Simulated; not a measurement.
# H6FeRu2, a composed functional: a self-consistent calculation at fixed positions

Program: an electronic-structure code (development build), plane waves with its own PAW datasets. The cell is a known structure type with other elements put in, at an estimated volume. It was generated, and needn't be a real material.

## Input

Lengths are in Å, energies in eV and positions fractional. Keys for the starting density, mixing and convergence are left out.

```yaml
crystal:
  lattice:
    - [0.0, 3.143841, 3.143841]
    - [3.143841, 0.0, 3.143841]
    - [3.143841, 3.143841, 0.0]
  atoms:
    - { symbol: H, position: [0.758, 0.242, 0.242] }
    - { symbol: H, position: [0.242, 0.758, 0.242] }
    - { symbol: H, position: [0.242, 0.758, 0.758] }
    - { symbol: H, position: [0.758, 0.242, 0.758] }
    - { symbol: H, position: [0.242, 0.242, 0.758] }
    - { symbol: H, position: [0.758, 0.758, 0.242] }
    - { symbol: Fe, position: [0.0, 0.0, 0.0] }
    - { symbol: Ru, position: [0.25, 0.25, 0.25] }
    - { symbol: Ru, position: [0.75, 0.75, 0.75] }
kpoints:
  mp_grid: { grid: [5, 5, 5], shift: [0.0, 0.0, 0.0] }
magnetization:
  spin_polarized: false
scf:
  occupations: { method: tetrahedron }
  lower_state_search: "off"
hamiltonian:
  pseudopotentials: { kind: paw }
  xc:
    exchange: { pbe: { weight: 1.0, kappa: 1.181, mu: 0.1387 } }
    correlation: lda
basis:
  ecutwfc: 420
```

## Result

- Free energy: -16313.9647 eV per cell, -1812.6627 eV per atom (its zero depends on the PAW datasets)
- Valence electrons: 54
- k-points at the start of the run: 10
- Spin: not polarised

Electrons near each atom are the smooth valence density's integral over a sphere (radii in Å: H 0.66, Fe 1.40, Ru 1.40). The spheres may overlap, only waves up to 11 Å⁻¹ are summed, and the values aren't ionic charges.

| Atom | Electrons |
|---|---|
| H 1 | 0.70 |
| H 2 | 0.70 |
| H 3 | 0.70 |
| H 4 | 0.70 |
| H 5 | 0.70 |
| H 6 | 0.70 |
| Fe 7 | 17.26 |
| Ru 8 | 14.90 |
| Ru 9 | 14.90 |

Long-wave Fourier components of the smooth valence density, as its integral over the cell times exp(-iG·r), in electrons:

| h k l | d, Å | Re | Im |
|---|---|---|---|
| 0 0 1 | 3.630 | 12.9 | 0.00 |
| 0 1 0 | 3.630 | 12.9 | 0.00 |
| 1 0 0 | 3.630 | 12.9 | 0.00 |
| 1 1 1 | 3.630 | 12.9 | 0.00 |
| 0 1 1 | 3.144 | -6.91 | 0.00 |
| 1 0 1 | 3.144 | -6.91 | 0.00 |
| 1 1 0 | 3.144 | -6.91 | 0.00 |
| 1 2 1 | 2.223 | 21.9 | 0.00 |
| 2 1 1 | 2.223 | 21.9 | 0.00 |
| 0 1 -1 | 2.223 | 21.9 | 0.00 |
| 1 0 -1 | 2.223 | 21.9 | 0.00 |
| 1 1 2 | 2.223 | 21.9 | 0.00 |
| 1 -1 0 | 2.223 | 21.9 | 0.00 |
| 0 1 2 | 1.896 | 7.84 | 0.00 |

This state isn't known to be the ground state.
